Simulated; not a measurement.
# N4H8MnBr2, r2SCAN: a self-consistent calculation at fixed positions

Program: an electronic-structure code (development build), plane waves with its own PAW datasets. The cell is a known structure type with other elements put in, then strained and with its atoms displaced. It was generated, and needn't be a real material.

## Input

Lengths are in Å, energies in eV and positions fractional. Keys for the starting density, mixing and convergence are left out.

```yaml
crystal:
  lattice:
    - [4.799489, 4.31981, -0.050254]
    - [4.715224, -4.224289, 0.038381]
    - [1.206743, 0.057805, -4.177847]
  atoms:
    - { symbol: "N", position: [0.238535, 0.853609, 0.614269] }
    - { symbol: "N", position: [0.157389, 0.763169, 0.386413] }
    - { symbol: "N", position: [0.758759, 0.151559, 0.386479] }
    - { symbol: "N", position: [0.850289, 0.243576, 0.60245] }
    - { symbol: H, position: [0.321434, 0.985353, 0.492549] }
    - { symbol: H, position: [0.006588, 0.666984, 0.532597] }
    - { symbol: H, position: [0.668863, 0.016692, 0.511663] }
    - { symbol: H, position: [0.007706, 0.32624, 0.480989] }
    - { symbol: Mn, position: [0.006868, 0.001778, 0.006376] }
    - { symbol: Br, position: [0.277574, 0.291692, 0.000599] }
    - { symbol: Br, position: [0.710074, 0.719982, 0.007421] }
    - { symbol: H, position: [0.372784, 0.72025, 0.710033] }
    - { symbol: H, position: [0.281466, 0.63501, 0.295126] }
    - { symbol: H, position: [0.65556, 0.272288, 0.281107] }
    - { symbol: H, position: [0.732505, 0.369463, 0.716902] }
kpoints:
  mp_grid: { grid: [3, 3, 4], shift: [0.0, 0.0, 0.0] }
magnetization:
  spin_polarized: false
scf:
  occupations: { method: fermi_dirac }
  lower_state_search: "off"
hamiltonian:
  pseudopotentials: { kind: paw }
  xc: r2scan
basis:
  ecutwfc: 500
```

## Result

- Free energy: -11157.2416 eV per cell, -743.8161 eV per atom (its zero depends on the PAW datasets)
- Energy extrapolated to zero smearing: -11157.1127 eV per cell
- Valence electrons: 57
- k-points at the start of the run: 19
- Spin: not polarised

Electrons near each atom are the smooth valence density's integral over a sphere (radii in Å: N 1.02, H 0.66, Mn 1.40, Br 1.40). The spheres may overlap, only waves up to 11 Å⁻¹ are summed, and the values aren't ionic charges.

| Atom | Electrons |
|---|---|
| N 1 | 5.29 |
| N 2 | 5.21 |
| N 3 | 5.38 |
| N 4 | 5.22 |
| H 5 | 0.94 |
| H 6 | 0.70 |
| H 7 | 0.86 |
| H 8 | 0.73 |
| Mn 9 | 14.01 |
| Br 10 | 6.09 |
| Br 11 | 6.08 |
| H 12 | 0.66 |
| H 13 | 0.76 |
| H 14 | 0.88 |
| H 15 | 0.76 |

Long-wave Fourier components of the smooth valence density, as its integral over the cell times exp(-iG·r), in electrons:

| h k l | d, Å | Re | Im |
|---|---|---|---|
| 1 0 0 | 6.281 | 16.5 | -0.78 |
| 0 1 0 | 6.199 | 16.4 | -0.17 |
| 1 1 0 | 4.569 | 19.1 | -1.23 |
| 1 -1 0 | 4.271 | 5.37 | 0.31 |
| 0 0 1 | 4.176 | 5.45 | -0.83 |
| 1 0 1 | 3.866 | 6.66 | -0.93 |
| 0 1 1 | 3.780 | 6.10 | -0.38 |
| 1 1 1 | 3.626 | 1.34 | -0.94 |
| 0 1 -1 | 3.215 | 5.11 | 0.61 |
| 1 0 -1 | 3.187 | 4.75 | -0.14 |
| 2 0 0 | 3.141 | -5.26 | -1.36 |
| 0 2 0 | 3.099 | -4.45 | 0.42 |
| 1 -1 1 | 3.018 | 25.7 | -0.32 |
| 1 -1 -1 | 2.954 | 24.5 | 0.31 |

This state isn't known to be the ground state.
